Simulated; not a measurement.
# Cu3O4, a composed functional: a self-consistent calculation at fixed positions

Program: an electronic-structure code (development build), plane waves with its own PAW datasets. The system is an isolated atom, molecule or cluster in a periodic box.

## Input

Lengths are in Å, energies in eV and positions fractional. Keys for the starting density, mixing and convergence are left out.

```yaml
crystal:
  lattice:
    - [13.318739, 0.0, 0.0]
    - [0.0, 13.765042, 0.0]
    - [0.0, 0.0, 12.792653]
  atoms:
    - { symbol: Cu, position: [0.466112546, 0.491128358, 0.515380172], spin: 1 }
    - { symbol: O, position: [0.367766202, 0.461940253, 0.617109744] }
    - { symbol: O, position: [0.582033751, 0.520465707, 0.417857028] }
    - { symbol: O, position: [0.408423509, 0.619157906, 0.470150307] }
    - { symbol: Cu, position: [0.506561589, 0.644157863, 0.382890256], spin: 1 }
    - { symbol: O, position: [0.520367359, 0.355842137, 0.521301907] }
    - { symbol: Cu, position: [0.632233798, 0.38540102, 0.425626429], spin: 1 }
kpoints:
  mp_grid: { grid: [1, 1, 1], shift: [0.0, 0.0, 0.0] }
magnetization:
  spin_polarized: true
scf:
  occupations: { method: fermi_dirac }
hamiltonian:
  pseudopotentials: { kind: paw }
  xc: { exchange: r2scan, correlation: pbesol }
basis:
  ecutwfc: 500
```

## Result

- Free energy: -22171.2693 eV per cell, -3167.3242 eV per atom (its zero depends on the PAW datasets)
- Energy extrapolated to zero smearing: -22171.2391 eV per cell
- Valence electrons: 81
- k-points at the start of the run: 1
- Spin: collinear
- Total spin moment of the cell: about 1.0 μB

Electrons near each atom are the smooth valence density's integral over a sphere (radii in Å: Cu 1.40, O 0.95). The spheres may overlap, only waves up to 11 Å⁻¹ are summed, and the values aren't ionic charges. The spin moments are the program's own, from other spheres that don't overlap.

| Atom | Electrons | Spin moment, μB |
|---|---|---|
| Cu 1 | 18.74 | 0.00 |
| O 2 | 5.30 | 0.94 |
| O 3 | 5.57 | -0.06 |
| O 4 | 5.55 | 0.28 |
| Cu 5 | 18.60 | 0.35 |
| O 6 | 5.44 | -0.40 |
| Cu 7 | 18.20 | -0.34 |

Long-wave Fourier components of the smooth valence density, as its integral over the cell times exp(-iG·r), in electrons:

| h k l | d, Å | Re | Im |
|---|---|---|---|
| 0 1 0 | 13.765 | -64.0 | 0.00 |
| 1 0 0 | 13.319 | -69.5 | 6.23 |
| 0 0 1 | 12.793 | -70.3 | -17.9 |
| 1 1 0 | 9.572 | 64.0 | -6.92 |
| 1 -1 0 | 9.572 | 45.3 | 0.18 |
| 0 1 1 | 9.371 | 63.0 | 13.3 |
| 0 1 -1 | 9.371 | 49.0 | -9.14 |
| 1 0 1 | 9.226 | 70.9 | 10.4 |
| 1 0 -1 | 9.226 | 49.9 | -21.2 |
| 1 1 1 | 7.664 | -73.7 | -10.4 |
| 1 1 -1 | 7.664 | -39.9 | 18.1 |
| 1 -1 1 | 7.664 | -40.1 | -3.58 |
| 1 -1 -1 | 7.664 | -38.6 | 7.61 |
| 0 2 0 | 6.883 | 25.6 | 3.26 |

This state isn't known to be the ground state.
